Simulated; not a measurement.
# Cs6B2P4, a composed functional: a self-consistent calculation at fixed positions

Program: an electronic-structure code (development build), plane waves with its own PAW datasets. The cell is a slab in vacuum. It was generated, and needn't be a real material.

## Input

Lengths are in Å, energies in eV and positions fractional. Keys for the starting density, mixing and convergence are left out.

```yaml
crystal:
  lattice:
    - [6.970383, 0.0, 0.0]
    - [0.140429, 7.031473, 0.0]
    - [0.0, 0.0, 25.11135317]
  atoms:
    - { symbol: Cs, position: [0.615925, 0.952771, 0.62101912] }
    - { symbol: Cs, position: [0.782195, 0.452759, 0.44053356] }
    - { symbol: Cs, position: [0.357451, 0.469918, 0.53758545] }
    - { symbol: Cs, position: [0.765603, 0.87065, 0.33849231] }
    - { symbol: Cs, position: [0.04046, 0.942818, 0.52462141] }
    - { symbol: Cs, position: [0.285809, 0.192635, 0.35159108] }
    - { symbol: B, position: [0.998104, 0.575894, 0.62380869] }
    - { symbol: B, position: [0.401412, 0.824662, 0.43892354] }
    - { symbol: P, position: [0.854325, 0.429811, 0.58692657] }
    - { symbol: P, position: [0.148058, 0.730936, 0.66150769] }
    - { symbol: P, position: [0.551102, 0.982337, 0.47775718] }
    - { symbol: P, position: [0.246563, 0.673888, 0.39976028] }
kpoints:
  mp_grid: { grid: [3, 3, 1], shift: [0.0, 0.0, 0.0] }
magnetization:
  spin_polarized: false
scf:
  occupations: { method: cold, width: 0.1279 }
  lower_state_search: "off"
hamiltonian:
  pseudopotentials: { kind: paw }
  xc: { exchange: r2scan, correlation: pbe }
efield:
  axis: 3
  dipole_correction: true
basis:
  ecutwfc: 500
```

## Result

- Free energy: -37466.1387 eV per cell, -3122.1782 eV per atom (its zero depends on the PAW datasets)
- Energy extrapolated to zero smearing: -37466.1369 eV per cell
- Valence electrons: 80
- k-points at the start of the run: 5
- Spin: not polarised

Electrons near each atom are the smooth valence density's integral over a sphere (radii in Å: Cs 1.40, B 1.15, P 1.39). The spheres may overlap, only waves up to 11 Å⁻¹ are summed, and the values aren't ionic charges.

| Atom | Electrons |
|---|---|
| Cs 1 | 6.69 |
| Cs 2 | 6.69 |
| Cs 3 | 6.70 |
| Cs 4 | 6.69 |
| Cs 5 | 6.70 |
| Cs 6 | 6.69 |
| B 7 | 3.10 |
| B 8 | 2.93 |
| P 9 | 4.70 |
| P 10 | 4.51 |
| P 11 | 4.61 |
| P 12 | 4.61 |

Long-wave Fourier components of the smooth valence density, as the integral over the cell of the density times exp(-iG·r), in electrons:

| h k l | d, Å | Re | Im |
|---|---|---|---|
| 0 0 1 | 25.111 | -62.4 | -4.00 |
| 0 0 2 | 12.556 | 24.1 | 2.85 |
| 0 0 3 | 8.370 | 6.56 | 2.10 |
| 0 1 0 | 7.032 | 3.41 | 10.2 |
| 1 0 0 | 6.969 | -0.54 | -0.09 |
| 0 1 1 | 6.771 | -4.26 | -10.4 |
| 0 1 -1 | 6.771 | 2.71 | -3.39 |
| 1 0 1 | 6.715 | 0.60 | 3.57 |
| 1 0 -1 | 6.715 | 1.59 | -3.31 |
| 0 0 4 | 6.278 | -13.6 | -5.35 |
| 0 1 2 | 6.135 | -1.09 | 3.03 |
| 0 1 -2 | 6.135 | -7.03 | -2.77 |
| 1 0 2 | 6.093 | 0.15 | -4.89 |
| 1 0 -2 | 6.093 | -4.02 | 4.33 |

This state isn't known to be the ground state.
